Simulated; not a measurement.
# Pb2Cl6Cs4, PBE with spin-orbit coupling: a self-consistent calculation at fixed positions

Program: an electronic-structure code (development build), plane waves with its own PAW datasets. The cell is a known structure type with other elements put in, then strained and with its atoms displaced. It was generated, and needn't be a real material.

## Input

Lengths are in Å, energies in eV and positions fractional. Keys for the starting density, mixing and convergence are left out.

```yaml
crystal:
  lattice:
    - [6.229076, 4.594834, 0.183198]
    - [5.967843, -4.217033, 0.072026]
    - [-0.141553, -0.089172, -6.964662]
  atoms:
    - { symbol: Pb, position: [0.093116, 0.907228, 0.74997] }
    - { symbol: Pb, position: [0.912196, 0.083376, 0.253411] }
    - { symbol: Cl, position: [0.122623, 0.126473, 0.999493] }
    - { symbol: Cl, position: [0.881916, 0.869115, 0.50924] }
    - { symbol: Cl, position: [0.874196, 0.875815, 0.99801] }
    - { symbol: Cl, position: [0.127577, 0.124623, 0.501631] }
    - { symbol: Cl, position: [0.388627, 0.606724, 0.810139] }
    - { symbol: Cl, position: [0.607704, 0.387194, 0.314784] }
    - { symbol: Cs, position: [0.476008, 0.193401, 0.754422] }
    - { symbol: Cs, position: [0.513812, 0.808417, 0.257868] }
    - { symbol: Cs, position: [0.804988, 0.516778, 0.750932] }
    - { symbol: Cs, position: [0.189671, 0.49024, 0.247809] }
kpoints:
  mp_grid: { grid: [3, 3, 3], shift: [0.0, 0.5, 0.0] }
magnetization:
  noncollinear: true
  spin_orbit: true
scf:
  occupations: { method: fermi_dirac }
hamiltonian:
  pseudopotentials: { kind: paw_fr }
  xc: pbe
basis:
  ecutwfc: 420
```

## Result

- Free energy: -53074.2508 eV per cell, -4422.8542 eV per atom (its zero depends on the PAW datasets)
- Energy extrapolated to zero smearing: -53074.1550 eV per cell
- Valence electrons: 106
- k-points at the start of the run: 14
- Spin: spinor wavefunctions, with every site's spin moment under 0.01 μB

Electrons near each atom are the smooth valence density's integral over a sphere (radii in Å: Pb 1.40, Cl 1.28, Cs 1.40). The spheres may overlap, only waves up to 11 Å⁻¹ are summed, and the values aren't ionic charges.

| Atom | Electrons |
|---|---|
| Pb 1 | 12.43 |
| Pb 2 | 12.40 |
| Cl 3 | 6.41 |
| Cl 4 | 6.45 |
| Cl 5 | 6.42 |
| Cl 6 | 6.42 |
| Cl 7 | 6.29 |
| Cl 8 | 6.27 |
| Cs 9 | 6.73 |
| Cs 10 | 6.72 |
| Cs 11 | 6.72 |
| Cs 12 | 6.72 |

Long-wave Fourier components of the smooth valence density, as its integral over the cell times exp(-iG·r), in electrons:

| h k l | d, Å | Re | Im |
|---|---|---|---|
| 1 0 0 | 7.342 | 19.8 | -1.01 |
| 0 0 1 | 6.959 | -0.41 | 0.55 |
| 0 1 0 | 6.936 | 19.3 | 0.80 |
| 1 1 0 | 6.087 | 23.7 | 0.53 |
| 1 0 -1 | 5.165 | -8.53 | -2.63 |
| 1 0 1 | 4.944 | 8.65 | -2.58 |
| 0 1 -1 | 4.923 | 8.20 | 2.43 |
| 0 1 1 | 4.902 | -8.50 | 1.96 |
| 1 1 -1 | 4.675 | -0.49 | 0.71 |
| 1 1 1 | 4.493 | -0.11 | 0.09 |
| 1 -1 0 | 4.399 | 26.1 | -0.99 |
| 2 1 0 | 3.771 | 5.93 | 0.14 |
| 1 -1 -1 | 3.758 | -24.9 | 3.31 |
| 1 -1 1 | 3.679 | 24.3 | 3.92 |

This state isn't known to be the ground state.
